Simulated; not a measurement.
# O8Cr2K3Be, a composed functional: a self-consistent calculation at fixed positions

Program: an electronic-structure code (development build), plane waves with its own PAW datasets. The cell is a known structure type with other elements put in, at an estimated volume. It was generated, and needn't be a real material.

## Input

Lengths are in Å, energies in eV and positions fractional. Keys for the starting density, mixing and convergence are left out.

```yaml
crystal:
  lattice:
    - [5.78267074, 0.0, 0.0]
    - [-2.89133587, 5.00794315, 0.0]
    - [0.0, 0.0, 7.42625988]
  atoms:
    - { symbol: O, position: [0.1812, 0.8188, 0.3025] }
    - { symbol: O, position: [0.1812, 0.3624, 0.3025] }
    - { symbol: O, position: [0.6376, 0.8188, 0.3025] }
    - { symbol: O, position: [0.8188, 0.1812, 0.6975] }
    - { symbol: O, position: [0.3624, 0.1812, 0.6975] }
    - { symbol: O, position: [0.8188, 0.6376, 0.6975] }
    - { symbol: O, position: [0.33333, 0.66667, 0.0114] }
    - { symbol: O, position: [0.66667, 0.33333, 0.9886] }
    - { symbol: Cr, position: [0.33333, 0.66667, 0.22657] }
    - { symbol: Cr, position: [0.66667, 0.33333, 0.77343] }
    - { symbol: K, position: [0.33333, 0.66667, 0.66767] }
    - { symbol: K, position: [0.66667, 0.33333, 0.33233] }
    - { symbol: Be, position: [0.0, 0.0, 0.5] }
    - { symbol: K, position: [0.0, 0.0, 0.0] }
kpoints:
  mp_grid: { grid: [4, 4, 3], shift: [0.0, 0.0, 0.0] }
magnetization:
  spin_polarized: false
scf:
  occupations: { method: fermi_dirac }
  lower_state_search: "off"
hamiltonian:
  pseudopotentials: { kind: paw }
  xc:
    exchange: { pbe: { weight: 1.0, kappa: 0.525, mu: 0.2219 } }
    correlation: pbesol
basis:
  ecutwfc: 420
```

## Result

- Free energy: -16004.4680 eV per cell, -1143.1763 eV per atom (its zero depends on the PAW datasets)
- Energy extrapolated to zero smearing: -16004.3657 eV per cell
- Valence electrons: 105
- k-points at the start of the run: 9
- Spin: not polarised

Electrons near each atom are the smooth valence density's integral over a sphere (radii in Å: O 0.95, Cr 1.40, K 1.40, Be 1.31). The spheres may overlap, only waves up to 11 Å⁻¹ are summed, and the values aren't ionic charges.

| Atom | Electrons |
|---|---|
| O 1 | 5.72 |
| O 2 | 5.72 |
| O 3 | 5.72 |
| O 4 | 5.72 |
| O 5 | 5.72 |
| O 6 | 5.72 |
| O 7 | 5.72 |
| O 8 | 5.72 |
| Cr 9 | 17.39 |
| Cr 10 | 17.39 |
| K 11 | 7.86 |
| K 12 | 7.86 |
| Be 13 | 0.96 |
| K 14 | 7.81 |

Long-wave Fourier components of the smooth valence density, as its integral over the cell times exp(-iG·r), in electrons:

| h k l | d, Å | Re | Im |
|---|---|---|---|
| 0 0 1 | 7.426 | 2.73 | 0.00 |
| 0 1 0 | 5.008 | -14.1 | 0.00 |
| 1 0 0 | 5.008 | -14.1 | 0.00 |
| 1 -1 0 | 5.008 | -14.1 | 0.00 |
| 0 1 1 | 4.152 | 21.4 | 0.00 |
| 0 1 -1 | 4.152 | -18.7 | 0.00 |
| 1 0 1 | 4.152 | -18.7 | 0.00 |
| 1 0 -1 | 4.152 | 21.4 | 0.00 |
| 1 -1 1 | 4.152 | 21.4 | 0.00 |
| 1 -1 -1 | 4.152 | -18.7 | 0.00 |
| 0 0 2 | 3.713 | -33.2 | 0.00 |
| 0 1 2 | 2.983 | 18.2 | 0.00 |
| 0 1 -2 | 2.983 | 3.42 | 0.00 |
| 1 0 2 | 2.983 | 3.42 | 0.00 |

This state isn't known to be the ground state.
